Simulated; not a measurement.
# SnTaO3Pd2N2Br2, revPBE: a self-consistent calculation at fixed positions

Program: an electronic-structure code (development build), plane waves with its own PAW datasets. The cell is a stack of two films. It was generated, and needn't be a real material.

## Input

Lengths are in Å, energies in eV and positions fractional. Keys for the starting density, mixing and convergence are left out.

```yaml
crystal:
  lattice:
    - [3.624095, 0.042029, -0.06412]
    - [-0.045016, -4.046947, -0.070199]
    - [-0.224761, 0.229741, 13.265744]
  atoms:
    - { symbol: Sn, position: [0.908263, 0.083271, 0.086256], spin: 0.0 }
    - { symbol: Ta, position: [0.457301, 0.575114, 0.247756], spin: 0.0 }
    - { symbol: O, position: [0.377818, 0.071751, 0.222937], spin: 0.0 }
    - { symbol: O, position: [0.962582, 0.631213, 0.246137], spin: 0.0 }
    - { symbol: O, position: [0.409588, 0.627593, 0.096671], spin: 0.0 }
    - { symbol: Pd, position: [0.830158, 0.915261, 0.542953], spin: 1.0 }
    - { symbol: Pd, position: [0.329971, 0.437695, 0.417585], spin: 1.0 }
    - { symbol: "N", position: [0.326229, 0.896143, 0.457503], spin: 0.0 }
    - { symbol: "N", position: [0.837135, 0.436325, 0.511438], spin: 0.0 }
    - { symbol: Br, position: [0.339506, 0.940633, 0.70067], spin: 0.0 }
    - { symbol: Br, position: [0.794238, 0.422676, 0.912622], spin: 0.0 }
kpoints:
  mp_grid: { grid: [5, 5, 2], shift: [0.5, 0.0, 0.0] }
magnetization:
  spin_polarized: true
scf:
  occupations: { method: fermi_dirac }
hamiltonian:
  pseudopotentials: { kind: paw }
  xc: revpbe
basis:
  ecutwfc: 420
```

## Result

- Free energy: -37975.1610 eV per cell, -3452.2874 eV per atom (its zero depends on the PAW datasets)
- Energy extrapolated to zero smearing: -37975.0475 eV per cell
- Valence electrons: 105
- k-points at the start of the run: 26
- Spin: collinear, with every site's spin moment under 0.01 μB

Electrons near each atom are the smooth valence density's integral over a sphere (radii in Å: Sn 1.40, Ta 1.40, O 0.95, Pd 1.40, N 1.02, Br 1.40). The spheres may overlap, only waves up to 11 Å⁻¹ are summed, and the values aren't ionic charges.

| Atom | Electrons |
|---|---|
| Sn 1 | 11.93 |
| Ta 2 | 12.25 |
| O 3 | 5.72 |
| O 4 | 5.97 |
| O 5 | 5.58 |
| Pd 6 | 17.41 |
| Pd 7 | 17.64 |
| N 8 | 4.74 |
| N 9 | 4.66 |
| Br 10 | 5.92 |
| Br 11 | 5.97 |

Long-wave Fourier components of the smooth valence density, as its integral over the cell times exp(-iG·r), in electrons:

| h k l | d, Å | Re | Im |
|---|---|---|---|
| 0 0 1 | 13.254 | -20.3 | -29.5 |
| 0 0 2 | 6.627 | 14.3 | -9.33 |
| 0 0 3 | 4.418 | -18.9 | -0.86 |
| 0 1 0 | 4.044 | -2.79 | 6.22 |
| 0 1 -1 | 3.907 | -0.03 | -20.3 |
| 0 1 1 | 3.831 | 1.63 | 7.43 |
| 1 0 0 | 3.622 | -3.39 | -1.68 |
| 1 0 -1 | 3.525 | 15.0 | -3.96 |
| 0 1 -2 | 3.508 | -0.60 | 19.5 |
| 1 0 1 | 3.463 | -8.54 | 12.7 |
| 0 1 2 | 3.399 | 13.8 | -27.0 |
| 0 0 4 | 3.313 | 11.1 | 1.72 |
| 1 0 -2 | 3.226 | -1.48 | 21.7 |
| 1 0 2 | 3.132 | 24.1 | 3.68 |

This state isn't known to be the ground state.
